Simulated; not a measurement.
# Ir2P2, r2SCAN +U: a self-consistent calculation at fixed positions

Program: an electronic-structure code (development build), plane waves with its own PAW datasets. The cell is a known structure type with other elements put in, at an estimated volume. It was generated, and needn't be a real material.

## Input

Lengths are in Å, energies in eV and positions fractional. Keys for the starting density, mixing and convergence are left out.

```yaml
crystal:
  lattice:
    - [5.22825213, 2.61412606, 2.61412606]
    - [2.61412606, 5.22825213, 2.61412606]
    - [2.61412606, 2.61412606, 5.22825213]
  atoms:
    - { symbol: Ir, position: [0.0, 0.0, 0.0], spin: 4.0 }
    - { symbol: Ir, position: [0.5, 0.5, 0.5], spin: 4.0 }
    - { symbol: P, position: [0.25, 0.25, 0.25] }
    - { symbol: P, position: [0.75, 0.75, 0.75] }
kpoints:
  mp_grid: { grid: [6, 6, 6], shift: [0.0, 0.0, 0.0] }
magnetization:
  spin_polarized: true
scf:
  occupations: { method: gaussian, width: 0.077 }
hamiltonian:
  pseudopotentials: { kind: paw }
  xc: r2scan
  hubbard:
    projectors: all-electron-ortho-atomic
    sites: [{ species: Ir, l: d, u_eff: 1.89 }]
basis:
  ecutwfc: 500
```

## Result

- Free energy: -25411.6384 eV per cell, -6352.9096 eV per atom (its zero depends on the PAW datasets)
- Energy extrapolated to zero smearing: -25411.6354 eV per cell
- Valence electrons: 44
- k-points at the start of the run: 32
- Spin: collinear, with every site's spin moment under 0.01 μB

Electrons near each atom are the smooth valence density's integral over a sphere (radii in Å: Ir 1.40, P 1.39). The spheres may overlap, only waves up to 11 Å⁻¹ are summed, and the values aren't ionic charges.

| Atom | Electrons |
|---|---|
| Ir 1 | 15.84 |
| Ir 2 | 15.84 |
| P 3 | 4.44 |
| P 4 | 4.44 |

Long-wave Fourier components of the smooth valence density, as its integral over the cell times exp(-iG·r), in electrons:

| h k l | d, Å | Re | Im |
|---|---|---|---|
| 0 1 1 | 3.018 | 16.7 | 0.00 |
| 1 0 1 | 3.018 | 16.7 | 0.00 |
| 1 1 0 | 3.018 | 16.7 | 0.00 |
| 2 2 2 | 3.018 | 16.7 | 0.00 |
| 1 2 1 | 2.614 | 19.3 | 0.00 |
| 1 1 2 | 2.614 | 19.3 | 0.00 |
| 2 1 1 | 2.614 | 19.3 | 0.00 |
| 1 -1 0 | 1.849 | 10.0 | 0.00 |
| 0 1 -1 | 1.849 | 10.0 | 0.00 |
| 1 0 -1 | 1.849 | 10.0 | 0.00 |
| 2 3 3 | 1.849 | 10.0 | 0.00 |
| 3 3 2 | 1.849 | 10.0 | 0.00 |
| 3 2 3 | 1.849 | 10.0 | 0.00 |
| 0 2 0 | 1.576 | 6.95 | 0.00 |

This state isn't known to be the ground state.
